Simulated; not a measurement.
# Cd4F6Sr4, PBE: a self-consistent calculation at fixed positions

Program: an electronic-structure code (development build), plane waves with its own PAW datasets. The cell is a known structure type with other elements put in, then strained and with its atoms displaced. It was generated, and needn't be a real material.

## Input

Lengths are in Å, energies in eV and positions fractional. Keys for the starting density, mixing and convergence are left out.

```yaml
crystal:
  lattice:
    - [6.273568, -0.072599, -0.040548]
    - [-0.076061, 6.567339, -0.116826]
    - [-2.859982, -0.070199, 5.778681]
  atoms:
    - { symbol: Cd, position: [0.338392, 0.116399, 0.072091] }
    - { symbol: Cd, position: [0.670621, 0.617907, 0.421315] }
    - { symbol: Cd, position: [0.678149, 0.871957, 0.934886] }
    - { symbol: Cd, position: [0.342286, 0.383932, 0.566859] }
    - { symbol: F, position: [0.402602, 0.380691, 0.258518] }
    - { symbol: F, position: [0.600979, 0.876106, 0.232944] }
    - { symbol: F, position: [0.597742, 0.621772, 0.716949] }
    - { symbol: F, position: [0.403569, 0.097616, 0.760734] }
    - { symbol: Sr, position: [0.180827, 0.854043, 0.413893] }
    - { symbol: Sr, position: [0.820628, 0.349152, 0.070747] }
    - { symbol: Sr, position: [0.819325, 0.139093, 0.574776] }
    - { symbol: Sr, position: [0.178481, 0.638394, 0.925194] }
    - { symbol: F, position: [0.99809, 0.006659, 0.999406] }
    - { symbol: F, position: [0.000246, 0.494672, 0.491924] }
kpoints:
  mp_grid: { grid: [3, 3, 3], shift: [0.0, 0.5, 0.0] }
magnetization:
  spin_polarized: false
scf:
  occupations: { method: fermi_dirac }
  lower_state_search: "off"
hamiltonian:
  pseudopotentials: { kind: paw }
  xc: pbe
basis:
  ecutwfc: 420
```

## Result

- Free energy: -52040.5110 eV per cell, -3717.1794 eV per atom (its zero depends on the PAW datasets)
- Energy extrapolated to zero smearing: -52040.3661 eV per cell
- Valence electrons: 162
- k-points at the start of the run: 14
- Spin: not polarised

Electrons near each atom are the smooth valence density's integral over a sphere (radii in Å: Cd 1.40, F 0.96, Sr 1.40). The spheres may overlap, only waves up to 11 Å⁻¹ are summed, and the values aren't ionic charges.

| Atom | Electrons |
|---|---|
| Cd 1 | 19.12 |
| Cd 2 | 19.13 |
| Cd 3 | 19.14 |
| Cd 4 | 19.05 |
| F 5 | 6.78 |
| F 6 | 6.77 |
| F 7 | 6.79 |
| F 8 | 6.73 |
| Sr 9 | 8.14 |
| Sr 10 | 8.16 |
| Sr 11 | 8.14 |
| Sr 12 | 8.15 |
| F 13 | 6.79 |
| F 14 | 6.77 |

Long-wave Fourier components of the smooth valence density, as its integral over the cell times exp(-iG·r), in electrons:

| h k l | d, Å | Re | Im |
|---|---|---|---|
| 0 1 0 | 6.563 | -0.17 | 1.34 |
| 0 0 1 | 5.757 | 0.23 | -2.59 |
| 1 0 0 | 5.602 | -30.1 | 1.85 |
| 1 0 -1 | 5.412 | 1.50 | -0.16 |
| 0 1 -1 | 4.407 | 42.8 | -0.21 |
| 1 -1 0 | 4.340 | 30.3 | -0.40 |
| 0 1 1 | 4.253 | 42.7 | 1.09 |
| 1 1 0 | 4.186 | -28.9 | 0.05 |
| 1 -1 -1 | 4.179 | -2.05 | 1.35 |
| 1 1 -1 | 4.172 | -3.86 | -0.64 |
| 1 0 1 | 3.334 | 1.41 | 0.91 |
| 0 2 0 | 3.281 | 12.9 | -0.04 |
| 1 0 -2 | 3.215 | 36.2 | -2.81 |
| 2 0 -1 | 3.134 | -0.53 | -0.27 |

This state isn't known to be the ground state.
